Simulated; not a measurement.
# Se4Y4, PBE: a self-consistent calculation at fixed positions

Program: an electronic-structure code (development build), plane waves with its own PAW datasets. The cell is strained, with displaced atoms. It was generated, and needn't be a real material.

## Input

Lengths are in Å, energies in eV and positions fractional. Keys for the starting density, mixing and convergence are left out.

```yaml
crystal:
  lattice:
    - [-2.967846, -0.023497, 2.952662]
    - [2.813533, -5.789068, 2.845345]
    - [2.925752, 5.854292, 2.863574]
  atoms:
    - { symbol: Se, position: [0.016415, 0.256487, 0.752429] }
    - { symbol: Se, position: [0.995623, 0.76093, 0.252432] }
    - { symbol: Se, position: [0.4892, 0.251952, 0.256463] }
    - { symbol: Se, position: [0.490823, 0.745238, 0.746693] }
    - { symbol: "Y", position: [0.007711, 0.992857, 0.997444] }
    - { symbol: "Y", position: [0.999708, 0.50307, 0.504877] }
    - { symbol: "Y", position: [0.489796, 0.999987, 0.511038] }
    - { symbol: "Y", position: [0.501661, 0.497882, 0.999128] }
kpoints:
  mp_grid: { grid: [4, 3, 3], shift: [0.0, 0.0, 0.5] }
magnetization:
  spin_polarized: false
scf:
  occupations: { method: fermi_dirac }
  lower_state_search: "off"
hamiltonian:
  pseudopotentials: { kind: paw }
  xc: pbe
basis:
  ecutwfc: 420
```

## Result

- Free energy: -37285.1759 eV per cell, -4660.6470 eV per atom (its zero depends on the PAW datasets)
- Energy extrapolated to zero smearing: -37285.1089 eV per cell
- Valence electrons: 108
- k-points at the start of the run: 19
- Spin: not polarised

Electrons near each atom are the smooth valence density's integral over a sphere (radii in Å: Se 1.40, Y 1.40). The spheres may overlap, only waves up to 11 Å⁻¹ are summed, and the values aren't ionic charges.

| Atom | Electrons |
|---|---|
| Se 1 | 15.20 |
| Se 2 | 15.18 |
| Se 3 | 15.17 |
| Se 4 | 15.21 |
| Y 5 | 8.87 |
| Y 6 | 8.88 |
| Y 7 | 8.88 |
| Y 8 | 8.87 |

Long-wave Fourier components of the smooth valence density, as its integral over the cell times exp(-iG·r), in electrons:

| h k l | d, Å | Re | Im |
|---|---|---|---|
| 0 0 1 | 6.696 | -0.88 | 1.14 |
| 0 1 0 | 6.597 | -0.21 | 0.44 |
| 0 1 -1 | 5.821 | 0.04 | 1.34 |
| 1 0 0 | 4.186 | -0.02 | -3.35 |
| 0 1 1 | 4.047 | -0.03 | -1.34 |
| 1 0 -1 | 3.567 | -0.79 | 0.42 |
| 1 1 0 | 3.538 | -0.84 | -0.13 |
| 1 0 1 | 3.533 | 2.18 | -0.07 |
| 1 -1 0 | 3.531 | 2.52 | -1.23 |
| 0 1 -2 | 3.521 | -1.37 | 0.66 |
| 0 2 -1 | 3.478 | -0.95 | 0.24 |
| 1 1 -1 | 3.417 | -23.1 | 0.66 |
| 1 -1 1 | 3.381 | -23.1 | -1.75 |
| 0 0 2 | 3.348 | -23.1 | 0.25 |

This state isn't known to be the ground state.
